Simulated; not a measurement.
# NW, r2SCAN: a self-consistent calculation at fixed positions

Program: an electronic-structure code (development build), plane waves with its own PAW datasets. The cell is a known structure type with other elements put in, at an estimated volume. It was generated, and needn't be a real material.

## Input

Lengths are in Å, energies in eV and positions fractional. Keys for the starting density, mixing and convergence are left out.

```yaml
crystal:
  lattice:
    - [0.0, 2.17313047, 2.17313047]
    - [2.17313047, 0.0, 2.17313047]
    - [2.17313047, 2.17313047, 0.0]
  atoms:
    - { symbol: "N", position: [0.0, 0.0, 0.0] }
    - { symbol: W, position: [0.5, 0.5, 0.5] }
kpoints:
  mp_grid: { grid: [7, 7, 7], shift: [0.0, 0.0, 0.0] }
magnetization:
  spin_polarized: false
scf:
  occupations: { method: tetrahedron }
  lower_state_search: "off"
hamiltonian:
  pseudopotentials: { kind: paw }
  xc: r2scan
basis:
  ecutwfc: 500
```

## Result

- Free energy: -10781.4987 eV per cell, -5390.7494 eV per atom (its zero depends on the PAW datasets)
- Valence electrons: 19
- k-points at the start of the run: 20
- Spin: not polarised

Electrons near each atom are the smooth valence density's integral over a sphere (radii in Å: N 1.02, W 1.40). The spheres may overlap, only waves up to 11 Å⁻¹ are summed, and the values aren't ionic charges.

| Atom | Electrons |
|---|---|
| N 1 | 5.18 |
| W 2 | 12.81 |

Long-wave Fourier components of the smooth valence density, as its integral over the cell times exp(-iG·r), in electrons:

| h k l | d, Å | Re | Im |
|---|---|---|---|
| 0 0 1 | 2.509 | -2.97 | 0.00 |
| 0 1 0 | 2.509 | -2.97 | 0.00 |
| 1 0 0 | 2.509 | -2.97 | 0.00 |
| 1 1 1 | 2.509 | -2.97 | 0.00 |
| 0 1 1 | 2.173 | 6.98 | 0.00 |
| 1 0 1 | 2.173 | 6.98 | 0.00 |
| 1 1 0 | 2.173 | 6.98 | 0.00 |
| 0 1 -1 | 1.537 | 3.12 | 0.00 |
| 1 0 -1 | 1.537 | 3.12 | 0.00 |
| 1 1 2 | 1.537 | 3.12 | 0.00 |
| 1 2 1 | 1.537 | 3.12 | 0.00 |
| 1 -1 0 | 1.537 | 3.12 | 0.00 |
| 2 1 1 | 1.537 | 3.12 | 0.00 |
| 0 1 2 | 1.310 | -0.38 | 0.00 |

This state isn't known to be the ground state.
